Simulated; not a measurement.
# Cl2CaC2O8, r2SCAN: a self-consistent calculation at fixed positions

Program: an electronic-structure code (development build), plane waves with its own PAW datasets. The cell is a known structure type with other elements put in, at an estimated volume. It was generated, and needn't be a real material.

## Input

Lengths are in Å, energies in eV and positions fractional. Keys for the starting density, mixing and convergence are left out.

```yaml
crystal:
  lattice:
    - [0.0, 3.712193, 0.0]
    - [3.710915, 0.0, 0.0]
    - [1.855457, 1.856097, -10.684531]
  atoms:
    - { symbol: Cl, position: [0.69085, 0.69085, 0.6183] }
    - { symbol: Cl, position: [0.30915, 0.30915, 0.3817] }
    - { symbol: Ca, position: [0.5, 0.5, 0.0] }
    - { symbol: C, position: [0.9107, 0.9107, 0.1786] }
    - { symbol: C, position: [0.0893, 0.0893, 0.8214] }
    - { symbol: O, position: [0.2558, 0.7558, 0.4884] }
    - { symbol: O, position: [0.7442, 0.2442, 0.5116] }
    - { symbol: O, position: [0.6449, 0.9379, 0.1242] }
    - { symbol: O, position: [0.2309, 0.9379, 0.1242] }
    - { symbol: O, position: [0.3551, 0.0621, 0.8758] }
    - { symbol: O, position: [0.7691, 0.0621, 0.8758] }
    - { symbol: O, position: [0.8498, 0.8498, 0.3004] }
    - { symbol: O, position: [0.1502, 0.1502, 0.6996] }
kpoints:
  mp_grid: { grid: [5, 5, 2], shift: [0.5, 0.5, 0.5] }
magnetization:
  spin_polarized: false
scf:
  occupations: { method: fermi_dirac }
  lower_state_search: "off"
hamiltonian:
  pseudopotentials: { kind: paw }
  xc: r2scan
basis:
  ecutwfc: 500
```

## Result

- Free energy: -9016.5069 eV per cell, -693.5775 eV per atom (its zero depends on the PAW datasets)
- Energy extrapolated to zero smearing: -9016.3671 eV per cell
- Valence electrons: 80
- k-points at the start of the run: 25
- Spin: not polarised

Electrons near each atom are the smooth valence density's integral over a sphere (radii in Å: Cl 1.28, Ca 1.40, C 1.06, O 0.95). The spheres may overlap, only waves up to 11 Å⁻¹ are summed, and the values aren't ionic charges.

| Atom | Electrons |
|---|---|
| Cl 1 | 5.89 |
| Cl 2 | 5.89 |
| Ca 3 | 8.53 |
| C 4 | 6.38 |
| C 5 | 6.38 |
| O 6 | 5.26 |
| O 7 | 5.26 |
| O 8 | 6.17 |
| O 9 | 6.17 |
| O 10 | 6.17 |
| O 11 | 6.17 |
| O 12 | 5.86 |
| O 13 | 5.86 |

Long-wave Fourier components of the smooth valence density, as its integral over the cell times exp(-iG·r), in electrons:

| h k l | d, Å | Re | Im |
|---|---|---|---|
| 0 0 1 | 10.684 | 4.00 | 0.00 |
| 0 0 2 | 5.342 | 6.86 | 0.00 |
| 1 0 0 | 3.657 | -4.73 | 0.00 |
| 1 0 1 | 3.657 | -4.73 | 0.00 |
| 0 1 0 | 3.656 | 19.2 | 0.00 |
| 0 1 1 | 3.656 | 19.2 | 0.00 |
| 0 0 3 | 3.562 | -7.61 | 0.00 |
| 1 0 2 | 3.292 | -9.85 | 0.00 |
| 1 0 -1 | 3.292 | -9.85 | 0.00 |
| 0 1 -1 | 3.291 | -2.16 | 0.00 |
| 0 1 2 | 3.291 | -2.16 | 0.00 |
| 1 0 3 | 2.803 | -14.5 | 0.00 |
| 1 0 -2 | 2.803 | -14.5 | 0.00 |
| 0 1 3 | 2.802 | -19.2 | 0.00 |

This state isn't known to be the ground state.
